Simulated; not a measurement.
# Al4I2La4, LDA with spin-orbit coupling: a self-consistent calculation at fixed positions

Program: an electronic-structure code (development build), plane waves with its own PAW datasets. The cell is strained, with displaced atoms. It was generated, and needn't be a real material.

## Input

Lengths are in Å, energies in eV and positions fractional. Keys for the starting density, mixing and convergence are left out.

```yaml
crystal:
  lattice:
    - [4.476092, 0.017348, -0.00536]
    - [-2.223022, 3.854234, 0.000304]
    - [-0.021586, -0.011047, 18.075779]
  atoms:
    - { symbol: Al, position: [0.595341, 0.262773, 0.006078] }
    - { symbol: Al, position: [0.342134, 0.602921, 0.508462] }
    - { symbol: Al, position: [0.64917, 0.293372, 0.487299] }
    - { symbol: Al, position: [0.290261, 0.688158, 0.9938] }
    - { symbol: I, position: [0.446205, 0.672005, 0.260018] }
    - { symbol: I, position: [0.633859, 0.303761, 0.747548] }
    - { symbol: La, position: [0.995727, 0.992909, 0.123477] }
    - { symbol: La, position: [0.004298, 0.99182, 0.62051] }
    - { symbol: La, position: [0.996198, 0.987834, 0.400499] }
    - { symbol: La, position: [0.998854, 0.023134, 0.8596] }
kpoints:
  mp_grid: { grid: [5, 5, 1], shift: [0.0, 0.0, 0.0] }
magnetization:
  noncollinear: true
  spin_orbit: true
scf:
  occupations: { method: fermi_dirac }
hamiltonian:
  pseudopotentials: { kind: paw_fr }
  xc: lda
basis:
  ecutwfc: 420
```

## Result

- Free energy: -41099.9024 eV per cell, -4109.9902 eV per atom (its zero depends on the PAW datasets)
- Energy extrapolated to zero smearing: -41099.7874 eV per cell
- Valence electrons: 90
- k-points at the start of the run: 13
- Spin: spinor wavefunctions, with every site's spin moment under 0.01 μB

Electrons near each atom are the smooth valence density's integral over a sphere (radii in Å: Al 1.40, I 1.40, La 1.40). The spheres may overlap, only waves up to 11 Å⁻¹ are summed, and the values aren't ionic charges.

| Atom | Electrons |
|---|---|
| Al 1 | 2.16 |
| Al 2 | 2.23 |
| Al 3 | 2.26 |
| Al 4 | 2.14 |
| I 5 | 15.11 |
| I 6 | 15.15 |
| La 7 | 8.15 |
| La 8 | 8.19 |
| La 9 | 8.26 |
| La 10 | 8.16 |

Long-wave Fourier components of the smooth valence density, as the integral over the cell of the density times exp(-iG·r), in electrons:

| h k l | d, Å | Re | Im |
|---|---|---|---|
| 0 0 1 | 18.076 | -3.31 | 1.80 |
| 0 0 2 | 9.038 | -19.3 | 1.01 |
| 0 0 3 | 6.025 | -1.66 | -4.04 |
| 0 0 4 | 4.519 | 6.88 | -1.87 |
| 1 0 0 | 3.886 | 0.48 | 4.69 |
| 0 1 0 | 3.863 | 11.1 | -1.07 |
| 1 -1 0 | 3.860 | 16.3 | 1.37 |
| 1 0 -1 | 3.801 | 12.2 | -4.59 |
| 1 0 1 | 3.797 | -12.5 | 4.23 |
| 0 1 -1 | 3.779 | -22.4 | -3.64 |
| 0 1 1 | 3.777 | 22.5 | 1.56 |
| 1 -1 -1 | 3.776 | -23.4 | 6.48 |
| 1 -1 1 | 3.774 | 19.6 | -6.76 |
| 0 0 5 | 3.615 | -0.45 | -4.53 |

This state isn't known to be the ground state.
